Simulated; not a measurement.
# ClYb3In, r2SCAN50: a self-consistent calculation at fixed positions

Program: an electronic-structure code (development build), plane waves with its own PAW datasets. The cell is a known structure type with other elements put in, at an estimated volume. It was generated, and needn't be a real material.

## Input

Lengths are in Å, energies in eV and positions fractional. Keys for the starting density, mixing and convergence are left out.

```yaml
crystal:
  lattice:
    - [5.015564, 0.0, 0.0]
    - [0.0, 5.015564, 0.0]
    - [0.0, 0.0, 5.015564]
  atoms:
    - { symbol: Cl, position: [0.5, 0.5, 0.5] }
    - { symbol: Yb, position: [0.5, 0.5, 0.0] }
    - { symbol: Yb, position: [0.0, 0.5, 0.5] }
    - { symbol: Yb, position: [0.5, 0.0, 0.5] }
    - { symbol: In, position: [0.0, 0.0, 0.0] }
kpoints:
  mp_grid: { grid: [2, 2, 2], shift: [0, 0, 0] }
magnetization:
  spin_polarized: false
scf:
  occupations: { method: fermi_dirac, width: 0.109 }
hamiltonian:
  pseudopotentials: { kind: paw }
  xc: r2scan50
basis:
  ecutwfc: 500
```

## Result

The hybrid ran on the mesh above. Its free energy and density were then corrected to a 4×4×4 mesh, by adding the change that an r2SCAN run showed between the two meshes.

- Free energy: -48084.1284 eV per cell, -9616.8257 eV per atom (its zero depends on the PAW datasets)
- Valence electrons: 92
- k-points at the start of the run: 4
- Spin: not polarised

Electrons near each atom are the smooth valence density's integral over a sphere (radii in Å: Cl 1.28, Yb 1.40, In 1.40). The spheres may overlap, only waves up to 11 Å⁻¹ are summed, and the values aren't ionic charges.

| Atom | Electrons |
|---|---|
| Cl 1 | 6.68 |
| Yb 2 | 22.28 |
| Yb 3 | 22.28 |
| Yb 4 | 22.28 |
| In 5 | 11.46 |

Long-wave Fourier components of the smooth valence density, as its integral over the cell times exp(-iG·r), in electrons:

| h k l | d, Å | Re | Im |
|---|---|---|---|
| 0 0 1 | 5.016 | -15.2 | 0.00 |
| 0 1 0 | 5.016 | -15.2 | 0.00 |
| 1 0 0 | 5.016 | -15.2 | 0.00 |
| 0 1 1 | 3.546 | -5.17 | 0.00 |
| 0 1 -1 | 3.546 | -5.17 | 0.00 |
| 1 0 1 | 3.546 | -5.17 | 0.00 |
| 1 0 -1 | 3.546 | -5.17 | 0.00 |
| 1 1 0 | 3.546 | -5.17 | 0.00 |
| 1 -1 0 | 3.546 | -5.17 | 0.00 |
| 1 1 1 | 2.896 | 52.7 | 0.00 |
| 1 1 -1 | 2.896 | 52.7 | 0.00 |
| 1 -1 1 | 2.896 | 52.7 | 0.00 |
| 1 -1 -1 | 2.896 | 52.7 | 0.00 |
| 0 0 2 | 2.508 | 53.1 | 0.00 |

This state isn't known to be the ground state.
